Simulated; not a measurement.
# BaTm2NiS5, r2SCAN: a self-consistent calculation at fixed positions

Program: an electronic-structure code (development build), plane waves with its own PAW datasets. The cell is a known structure type with other elements put in, then strained and with its atoms displaced. It was generated, and needn't be a real material.

## Input

Lengths are in Å, energies in eV and positions fractional. Keys for the starting density, mixing and convergence are left out.

```yaml
crystal:
  lattice:
    - [-0.113575, 6.600361, -0.004906]
    - [4.220909, -0.074466, 0.041451]
    - [1.991535, 3.267769, -6.508446]
  atoms:
    - { symbol: Ba, position: [0.485362, 0.078128, 0.003682] }
    - { symbol: Tm, position: [0.205523, 0.248271, 0.579223] }
    - { symbol: Tm, position: [0.788989, 0.778848, 0.416102] }
    - { symbol: Ni, position: [0.013249, 0.530264, 0.00367] }
    - { symbol: S, position: [0.380618, 0.618335, 0.702971] }
    - { symbol: S, position: [0.87947, 0.666166, 0.69664] }
    - { symbol: S, position: [0.605882, 0.281612, 0.324779] }
    - { symbol: S, position: [0.091228, 0.325896, 0.297705] }
    - { symbol: S, position: [0.004055, 0.02069, 0.988682] }
kpoints:
  mp_grid: { grid: [3, 5, 3], shift: [0.0, 0.5, 0.5] }
magnetization:
  spin_polarized: false
scf:
  occupations: { method: fermi_dirac, width: 0.0375 }
  lower_state_search: standard
hamiltonian:
  pseudopotentials: { kind: paw }
  xc: r2scan
basis:
  ecutwfc: 500
```

## Result

- Free energy: -42196.1547 eV per cell, -4688.4616 eV per atom (its zero depends on the PAW datasets)
- Energy extrapolated to zero smearing: -42196.0989 eV per cell
- Valence electrons: 104
- k-points at the start of the run: 23
- Spin: not polarised

Electrons near each atom are the smooth valence density's integral over a sphere (radii in Å: Ba 1.40, Tm 1.40, Ni 1.38, S 1.32). The spheres may overlap, only waves up to 11 Å⁻¹ are summed, and the values aren't ionic charges.

| Atom | Electrons |
|---|---|
| Ba 1 | 7.38 |
| Tm 2 | 21.07 |
| Tm 3 | 21.11 |
| Ni 4 | 17.89 |
| S 5 | 5.52 |
| S 6 | 5.48 |
| S 7 | 5.51 |
| S 8 | 5.51 |
| S 9 | 5.73 |

Long-wave Fourier components of the smooth valence density, as its integral over the cell times exp(-iG·r), in electrons:

| h k l | d, Å | Re | Im |
|---|---|---|---|
| 0 0 1 | 6.526 | -13.7 | -0.43 |
| 1 0 1 | 5.890 | 24.8 | -3.00 |
| 1 0 0 | 5.886 | 25.0 | -1.55 |
| 0 1 0 | 4.037 | -10.4 | -1.74 |
| 0 1 1 | 3.991 | -1.85 | -1.94 |
| 1 0 2 | 3.634 | -11.7 | -3.17 |
| 1 0 -1 | 3.630 | -10.5 | -1.97 |
| 1 -1 0 | 3.611 | 19.0 | 0.16 |
| 1 1 1 | 3.499 | 18.5 | 3.81 |
| 2 0 1 | 3.299 | 41.7 | -1.59 |
| 0 0 2 | 3.263 | 28.8 | 0.69 |
| 1 -1 1 | 3.183 | -44.1 | -4.06 |
| 1 -1 -1 | 3.137 | -39.0 | -7.36 |
| 1 1 0 | 3.104 | -44.1 | 8.09 |

This state isn't known to be the ground state.
